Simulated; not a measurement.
# La2O2I2, r2SCAN: a self-consistent calculation at fixed positions

Program: an electronic-structure code (development build), plane waves with its own PAW datasets. The cell is strained, with displaced atoms. It was generated, and needn't be a real material.

## Input

Lengths are in Å, energies in eV and positions fractional. Keys for the starting density, mixing and convergence are left out.

```yaml
crystal:
  lattice:
    - [4.270834, 0.075964, -0.001657]
    - [0.075964, 4.185781, 0.045287]
    - [-0.003648, 0.099733, 9.244314]
  atoms:
    - { symbol: La, position: [0.958787, 0.512999, 0.141932] }
    - { symbol: La, position: [0.517894, 0.009374, 0.874177] }
    - { symbol: O, position: [0.982658, 0.004234, 0.991394] }
    - { symbol: O, position: [0.503071, 0.480006, 0.008764] }
    - { symbol: I, position: [0.985605, 0.465513, 0.659821] }
    - { symbol: I, position: [0.485594, 0.013398, 0.340797] }
kpoints:
  mp_grid: { grid: [4, 4, 2], shift: [0.0, 0.0, 0.5] }
magnetization:
  spin_polarized: false
scf:
  occupations: { method: fermi_dirac }
  lower_state_search: "off"
hamiltonian:
  pseudopotentials: { kind: paw }
  xc: r2scan
basis:
  ecutwfc: 500
```

## Result

- Free energy: -28735.3812 eV per cell, -4789.2302 eV per atom (its zero depends on the PAW datasets)
- Energy extrapolated to zero smearing: -28735.3812 eV per cell
- Valence electrons: 68
- k-points at the start of the run: 16
- Spin: not polarised

Electrons near each atom are the smooth valence density's integral over a sphere (radii in Å: La 1.40, O 0.95, I 1.40). The spheres may overlap, only waves up to 11 Å⁻¹ are summed, and the values aren't ionic charges.

| Atom | Electrons |
|---|---|
| La 1 | 8.13 |
| La 2 | 8.19 |
| O 3 | 5.70 |
| O 4 | 5.70 |
| I 5 | 15.14 |
| I 6 | 15.14 |

Long-wave Fourier components of the smooth valence density, as the integral over the cell of the density times exp(-iG·r), in electrons:

| h k l | d, Å | Re | Im |
|---|---|---|---|
| 0 0 1 | 9.243 | 7.33 | -0.57 |
| 0 0 2 | 4.621 | -1.77 | 0.15 |
| 1 0 0 | 4.269 | -0.20 | 3.02 |
| 0 1 0 | 4.183 | 0.32 | -4.52 |
| 1 0 -1 | 3.877 | 0.69 | -10.9 |
| 1 0 1 | 3.873 | -1.76 | 15.0 |
| 0 1 1 | 3.842 | 2.25 | -10.2 |
| 0 1 -1 | 3.780 | -1.58 | 12.6 |
| 1 0 -2 | 3.138 | -3.20 | 26.7 |
| 0 1 2 | 3.135 | 0.17 | 29.0 |
| 1 0 2 | 3.134 | 1.35 | -25.9 |
| 0 0 3 | 3.081 | 22.9 | 0.94 |
| 0 1 -2 | 3.068 | 1.55 | -27.2 |
| 1 1 0 | 3.043 | -18.8 | -2.30 |

This state isn't known to be the ground state.
